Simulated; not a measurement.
# TiNi3, r2SCAN: a self-consistent calculation at fixed positions

Program: an electronic-structure code (development build), plane waves with its own PAW datasets. The cell is a known structure type with other elements put in, at an estimated volume. It was generated, and needn't be a real material.

## Input

Lengths are in Å, energies in eV and positions fractional. Keys for the starting density, mixing and convergence are left out.

```yaml
crystal:
  lattice:
    - [4.46088528, 0.0, 0.0]
    - [0.0, 4.46088528, 0.0]
    - [0.0, 0.0, 4.46088528]
  atoms:
    - { symbol: Ti, position: [0.0, 0.0, 0.0] }
    - { symbol: Ni, position: [0.5, 0.0, 0.5] }
    - { symbol: Ni, position: [0.0, 0.5, 0.5] }
    - { symbol: Ni, position: [0.5, 0.5, 0.0] }
kpoints:
  mp_grid: { grid: [4, 4, 4], shift: [0.5, 0.5, 0.5] }
magnetization:
  spin_polarized: false
scf:
  occupations: { method: fermi_dirac }
  lower_state_search: "off"
hamiltonian:
  pseudopotentials: { kind: paw }
  xc: r2scan
basis:
  ecutwfc: 500
```

## Result

- Free energy: -20034.4379 eV per cell, -5008.6095 eV per atom (its zero depends on the PAW datasets)
- Energy extrapolated to zero smearing: -20034.3521 eV per cell
- Valence electrons: 66
- k-points at the start of the run: 4
- Spin: not polarised

Electrons near each atom are the smooth valence density's integral over a sphere (radii in Å: Ti 1.40, Ni 1.38). The spheres may overlap, only waves up to 11 Å⁻¹ are summed, and the values aren't ionic charges.

| Atom | Electrons |
|---|---|
| Ti 1 | 10.37 |
| Ni 2 | 17.02 |
| Ni 3 | 17.02 |
| Ni 4 | 17.02 |

Long-wave Fourier components of the smooth valence density, as the integral over the cell of the density times exp(-iG·r), in electrons:

| h k l | d, Å | Re | Im |
|---|---|---|---|
| 0 0 1 | 4.461 | -6.58 | 0.00 |
| 0 1 0 | 4.461 | -6.58 | 0.00 |
| 1 0 0 | 4.461 | -6.58 | 0.00 |
| 0 1 1 | 3.154 | -6.53 | 0.00 |
| 0 1 -1 | 3.154 | -6.53 | 0.00 |
| 1 0 1 | 3.154 | -6.53 | 0.00 |
| 1 0 -1 | 3.154 | -6.53 | 0.00 |
| 1 1 0 | 3.154 | -6.53 | 0.00 |
| 1 -1 0 | 3.154 | -6.53 | 0.00 |
| 1 1 1 | 2.575 | 43.8 | 0.00 |
| 1 1 -1 | 2.575 | 43.8 | 0.00 |
| 1 -1 1 | 2.575 | 43.8 | 0.00 |
| 1 -1 -1 | 2.575 | 43.8 | 0.00 |
| 0 0 2 | 2.230 | 39.7 | 0.00 |

This state isn't known to be the ground state. Spin polarisation was switched off, and a magnetic state may lie much lower.
